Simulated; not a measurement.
# Co2Ta4, HSE06: a self-consistent calculation at fixed positions

Program: an electronic-structure code (development build), plane waves with its own PAW datasets. The cell matches entry 1524529 of the Crystallography Open Database, at 1.034 times its volume per atom.

## Input

Lengths are in Å, energies in eV and positions fractional. Keys for the starting density, mixing and convergence are left out.

```yaml
crystal:
  lattice:
    - [0.0, 0.0, 5.024444]
    - [3.092121, -3.092121, 2.512222]
    - [3.092121, 3.092121, -2.512222]
  atoms:
    - { symbol: Co, position: [0.25, 0.0, 0.0] }
    - { symbol: Co, position: [0.75, 0.0, 0.0] }
    - { symbol: Ta, position: [0.6602, 0.5, 0.8204] }
    - { symbol: Ta, position: [0.1602, 0.1796, 0.5] }
    - { symbol: Ta, position: [0.3398, 0.5, 0.1796] }
    - { symbol: Ta, position: [0.8398, 0.8204, 0.5] }
kpoints:
  mp_grid: { grid: [3, 3, 3], shift: [0, 0, 0] }
magnetization:
  spin_polarized: false
scf:
  occupations: { method: fermi_dirac }
hamiltonian:
  pseudopotentials: { kind: paw }
  xc: hse06
basis:
  ecutwfc: 420
```

## Result

The hybrid ran on the mesh above. Its free energy and density were then corrected to a 5×4×4 mesh, by adding the change that a PBE run showed between the two meshes.

- Free energy: -49979.2824 eV per cell, -8329.8804 eV per atom (its zero depends on the PAW datasets)
- Valence electrons: 86
- k-points at the start of the run: 6
- Spin: not polarised

Electrons near each atom are the smooth valence density's integral over a sphere (radii in Å: Co 1.39, Ta 1.40). The spheres may overlap, only waves up to 11 Å⁻¹ are summed, and the values aren't ionic charges.

| Atom | Electrons |
|---|---|
| Co 1 | 17.33 |
| Co 2 | 17.33 |
| Ta 3 | 11.16 |
| Ta 4 | 11.16 |
| Ta 5 | 11.16 |
| Ta 6 | 11.16 |

Long-wave Fourier components of the smooth valence density, as its integral over the cell times exp(-iG·r), in electrons:

| h k l | d, Å | Re | Im |
|---|---|---|---|
| 0 0 1 | 4.373 | 18.8 | 0.00 |
| 0 1 0 | 4.373 | 18.8 | 0.00 |
| 0 1 1 | 3.092 | 14.2 | 0.00 |
| 0 1 -1 | 3.092 | 14.2 | 0.00 |
| 2 1 -1 | 2.512 | -2.63 | 0.00 |
| 1 0 1 | 2.423 | -14.6 | 0.00 |
| 1 0 -2 | 2.423 | 14.7 | 0.00 |
| 1 1 1 | 2.423 | 14.6 | 0.00 |
| 1 1 -2 | 2.423 | -14.6 | 0.00 |
| 1 2 0 | 2.423 | -14.7 | 0.00 |
| 1 2 -1 | 2.423 | 14.6 | 0.00 |
| 1 -1 0 | 2.423 | 14.6 | 0.00 |
| 1 -1 -1 | 2.423 | -14.6 | 0.00 |
| 0 0 2 | 2.187 | 23.5 | 0.00 |

This state isn't known to be the ground state.
